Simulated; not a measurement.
# EuGa2, PBE: a self-consistent calculation at fixed positions

Program: an electronic-structure code (development build), plane waves with its own PAW datasets. The cell is a known structure type with other elements put in, then strained and with its atoms displaced. It was generated, and needn't be a real material.

## Input

Lengths are in Å, energies in eV and positions fractional. Keys for the starting density, mixing and convergence are left out.

```yaml
crystal:
  lattice:
    - [4.440152, 0.081752, 0.059867]
    - [-2.149276, 3.80042, 0.032653]
    - [0.057626, 0.069563, 4.193533]
  atoms:
    - { symbol: Eu, position: [0.025111, 0.033755, 0.983024] }
    - { symbol: Ga, position: [0.339081, 0.670395, 0.508385] }
    - { symbol: Ga, position: [0.628118, 0.326678, 0.512751] }
kpoints:
  mp_grid: { grid: [5, 5, 4], shift: [0.5, 0.5, 0.5] }
magnetization:
  spin_polarized: false
scf:
  occupations: { method: fermi_dirac }
  lower_state_search: "off"
hamiltonian:
  pseudopotentials: { kind: paw }
  xc: pbe
basis:
  ecutwfc: 420
```

## Result

- Free energy: -16327.4306 eV per cell, -5442.4769 eV per atom (its zero depends on the PAW datasets)
- Energy extrapolated to zero smearing: -16326.9812 eV per cell
- Valence electrons: 43
- k-points at the start of the run: 50
- Spin: not polarised

Electrons near each atom are the smooth valence density's integral over a sphere (radii in Å: Eu 1.40, Ga 1.40). The spheres may overlap, only waves up to 11 Å⁻¹ are summed, and the values aren't ionic charges.

| Atom | Electrons |
|---|---|
| Eu 1 | 14.67 |
| Ga 2 | 12.12 |
| Ga 3 | 12.13 |

Long-wave Fourier components of the smooth valence density, as its integral over the cell times exp(-iG·r), in electrons:

| h k l | d, Å | Re | Im |
|---|---|---|---|
| 0 0 1 | 4.191 | -8.92 | 2.73 |
| 1 0 0 | 3.903 | -1.12 | -3.17 |
| 0 1 0 | 3.838 | 1.62 | -2.55 |
| 1 -1 0 | 3.782 | 3.22 | -0.16 |
| 1 0 1 | 2.914 | 20.1 | -0.07 |
| 0 1 1 | 2.877 | 17.7 | -1.46 |
| 1 -1 1 | 2.817 | 16.2 | 1.65 |
| 1 0 -1 | 2.801 | 19.4 | -0.49 |
| 1 -1 -1 | 2.799 | 15.7 | 0.62 |
| 0 1 -1 | 2.786 | 16.4 | -2.18 |
| 1 1 0 | 2.252 | 21.3 | -0.89 |
| 2 -1 0 | 2.218 | 21.0 | 2.11 |
| 1 -2 0 | 2.183 | 21.1 | 3.02 |
| 0 0 2 | 2.095 | 20.4 | -0.55 |

This state isn't known to be the ground state.
